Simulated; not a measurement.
# MnSe, a composed functional: a self-consistent calculation at fixed positions

Program: an electronic-structure code (development build), plane waves with its own PAW datasets. The cell matches entry 1010117 of the Crystallography Open Database, at 1.026 times its volume per atom.

## Input

Lengths are in Å, energies in eV and positions fractional. Keys for the starting density, mixing and convergence are left out.

```yaml
crystal:
  lattice:
    - [0.0, 2.93455123, 2.93455123]
    - [2.93455123, 0.0, 2.93455123]
    - [2.93455123, 2.93455123, 0.0]
  atoms:
    - { symbol: Mn, position: [0.0, 0.0, 0.0], spin: 4.5 }
    - { symbol: Se, position: [0.25, 0.25, 0.25] }
kpoints:
  mp_grid: { grid: [3, 3, 3], shift: [0, 0, 0] }
magnetization:
  spin_polarized: true
scf:
  occupations: { method: fermi_dirac, width: 0.0305 }
hamiltonian:
  pseudopotentials: { kind: paw }
  xc: { preset: r2scan0, exx: 0.296 }
basis:
  ecutwfc: 500
```

## Result

The hybrid ran on the mesh above. Its free energy and density were then corrected to a 5×5×5 mesh, by adding the change that an r2SCAN run showed between the two meshes.

- Free energy: -9382.2593 eV per cell, -4691.1296 eV per atom (its zero depends on the PAW datasets)
- Valence electrons: 31
- k-points at the start of the run: 4
- Spin: collinear
- Total spin moment of the cell: about 5.0 μB

Electrons near each atom are the smooth valence density's integral over a sphere (radii in Å: Mn 1.40, Se 1.40). The spheres may overlap, only waves up to 11 Å⁻¹ are summed, and the values aren't ionic charges. The spin moments are the program's own, from other spheres that don't overlap.

| Atom | Electrons | Spin moment, μB |
|---|---|---|
| Mn 1 | 13.99 | 4.51 |
| Se 2 | 15.28 | 0.05 |

Long-wave Fourier components of the smooth valence density, as its integral over the cell times exp(-iG·r), in electrons:

| h k l | d, Å | Re | Im |
|---|---|---|---|
| 0 0 1 | 3.389 | 11.0 | -11.8 |
| 0 1 0 | 3.389 | 11.0 | -11.8 |
| 1 0 0 | 3.389 | 11.0 | -11.8 |
| 1 1 1 | 3.389 | 11.0 | 11.8 |
| 0 1 1 | 2.935 | -0.59 | 0.00 |
| 1 0 1 | 2.935 | -0.59 | 0.00 |
| 1 1 0 | 2.935 | -0.59 | 0.00 |
| 0 1 -1 | 2.075 | 15.9 | 0.00 |
| 1 0 -1 | 2.075 | 15.9 | 0.00 |
| 1 1 2 | 2.075 | 15.9 | 0.00 |
| 1 -1 0 | 2.075 | 15.9 | 0.00 |
| 1 2 1 | 2.075 | 15.9 | 0.00 |
| 2 1 1 | 2.075 | 15.9 | 0.00 |
| 0 1 2 | 1.770 | 6.64 | 6.76 |

This state isn't known to be the ground state.
